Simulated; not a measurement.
# As2Cm2, r2SCAN: a self-consistent calculation at fixed positions

Program: an electronic-structure code (development build), plane waves with its own PAW datasets. The cell is a crystal's, with a point defect. It was generated, and needn't be a real material.

## Input

Lengths are in Å, energies in eV and positions fractional. Keys for the starting density, mixing and convergence are left out.

```yaml
crystal:
  lattice:
    - [-2.917499, -0.021374, 2.871729]
    - [2.942457, -0.00554, 2.896687]
    - [0.015834, 5.889037, -0.026915]
  atoms:
    - { symbol: As, position: [0.984464, 0.028802, 0.494013] }
    - { symbol: Cm, position: [0.511159, 0.505543, 0.000994] }
    - { symbol: As, position: [0.017913, 0.02131, 0.000962] }
    - { symbol: Cm, position: [0.501001, 0.478976, 0.497666] }
kpoints:
  mp_grid: { grid: [5, 4, 3], shift: [0.0, 0.5, 0.0] }
magnetization:
  spin_polarized: false
scf:
  occupations: { method: fermi_dirac }
  lower_state_search: standard
hamiltonian:
  pseudopotentials: { kind: paw }
  xc: r2scan
basis:
  ecutwfc: 500
```

## Result

- Free energy: -42119.5960 eV per cell, -10529.8990 eV per atom (its zero depends on the PAW datasets)
- Energy extrapolated to zero smearing: -42119.5265 eV per cell
- Valence electrons: 66
- k-points at the start of the run: 30
- Spin: not polarised

Electrons near each atom are the smooth valence density's integral over a sphere (radii in Å: As 1.40, Cm 1.40). The spheres may overlap, only waves up to 11 Å⁻¹ are summed, and the values aren't ionic charges.

| Atom | Electrons |
|---|---|
| As 1 | 14.12 |
| Cm 2 | 15.63 |
| As 3 | 14.10 |
| Cm 4 | 15.65 |

Long-wave Fourier components of the smooth valence density, as its integral over the cell times exp(-iG·r), in electrons:

| h k l | d, Å | Re | Im |
|---|---|---|---|
| 0 0 1 | 5.889 | 0.00 | -0.90 |
| 0 1 0 | 4.128 | -1.30 | -5.00 |
| 1 0 0 | 4.093 | -1.17 | 0.77 |
| 0 1 -1 | 3.385 | 0.08 | 2.54 |
| 1 0 -1 | 3.377 | -0.03 | -1.37 |
| 0 1 1 | 3.376 | -0.08 | 2.07 |
| 1 0 1 | 3.345 | 0.07 | -1.84 |
| 0 0 2 | 2.944 | 39.0 | 0.80 |
| 1 -1 0 | 2.930 | 38.0 | 1.29 |
| 1 1 0 | 2.884 | 37.5 | -2.99 |
| 1 -1 -1 | 2.629 | 0.37 | -0.92 |
| 1 -1 1 | 2.617 | 0.55 | -2.04 |
| 1 1 -1 | 2.600 | -0.18 | -2.75 |
| 1 1 1 | 2.581 | -0.30 | -3.87 |

This state isn't known to be the ground state.
